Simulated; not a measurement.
# H2LuSi2GaCo2Ni, r2SCAN: a self-consistent calculation at fixed positions

Program: an electronic-structure code (development build), plane waves with its own PAW datasets. The cell is a stack of two films. It was generated, and needn't be a real material.

## Input

Lengths are in Å, energies in eV and positions fractional. Keys for the starting density, mixing and convergence are left out.

```yaml
crystal:
  lattice:
    - [4.806554, 0.028501, 0.018562]
    - [1.756617, -3.559547, 0.029966]
    - [0.028522, -0.046525, 7.603003]
  atoms:
    - { symbol: H, position: [0.659881, 0.732893, 0.502294] }
    - { symbol: H, position: [0.501565, 0.324006, 0.216493] }
    - { symbol: Lu, position: [0.905499, 0.625886, 0.077755] }
    - { symbol: Si, position: [0.284559, 0.924068, 0.283299] }
    - { symbol: Si, position: [0.884394, 0.126305, 0.429511] }
    - { symbol: Ga, position: [0.660948, 0.530341, 0.748038] }
    - { symbol: Co, position: [0.298446, 0.231614, 0.646835] }
    - { symbol: Co, position: [0.988624, 0.850431, 0.85509] }
    - { symbol: Ni, position: [0.332169, 0.19829, 0.945073] }
kpoints:
  mp_grid: { grid: [4, 5, 3], shift: [0.5, 0.0, 0.0] }
magnetization:
  spin_polarized: false
scf:
  occupations: { method: fermi_dirac, width: 0.0797 }
  lower_state_search: "off"
hamiltonian:
  pseudopotentials: { kind: paw }
  xc: r2scan
basis:
  ecutwfc: 500
```

## Result

- Free energy: -35944.8326 eV per cell, -3993.8703 eV per atom (its zero depends on the PAW datasets)
- Energy extrapolated to zero smearing: -35944.7501 eV per cell
- Valence electrons: 100
- k-points at the start of the run: 30
- Spin: not polarised

Electrons near each atom are the smooth valence density's integral over a sphere (radii in Å: H 0.66, Lu 1.40, Si 1.40, Ga 1.40, Co 1.39, Ni 1.38). The spheres may overlap, only waves up to 11 Å⁻¹ are summed, and the values aren't ionic charges.

| Atom | Electrons |
|---|---|
| H 1 | 0.54 |
| H 2 | 0.53 |
| Lu 3 | 23.61 |
| Si 4 | 3.36 |
| Si 5 | 3.28 |
| Ga 6 | 12.04 |
| Co 7 | 16.33 |
| Co 8 | 17.19 |
| Ni 9 | 17.80 |

Long-wave Fourier components of the smooth valence density, as its integral over the cell times exp(-iG·r), in electrons:

| h k l | d, Å | Re | Im |
|---|---|---|---|
| 0 0 1 | 7.602 | 32.3 | 27.1 |
| 1 0 0 | 4.323 | 13.8 | -6.03 |
| 0 0 2 | 3.801 | 4.58 | -4.73 |
| 1 0 1 | 3.760 | 27.0 | -2.72 |
| 1 0 -1 | 3.756 | 8.02 | 11.7 |
| 1 1 0 | 3.643 | -34.0 | 10.0 |
| 0 1 0 | 3.570 | -6.52 | -1.45 |
| 1 1 1 | 3.304 | -19.5 | 13.2 |
| 1 1 -1 | 3.268 | -15.5 | 11.2 |
| 0 1 1 | 3.247 | 6.23 | 17.2 |
| 0 1 -1 | 3.216 | -14.2 | 8.57 |
| 1 0 2 | 2.856 | 9.34 | -5.79 |
| 1 0 -2 | 2.853 | 3.13 | -7.31 |
| 1 1 2 | 2.649 | -26.6 | 30.8 |

This state isn't known to be the ground state.
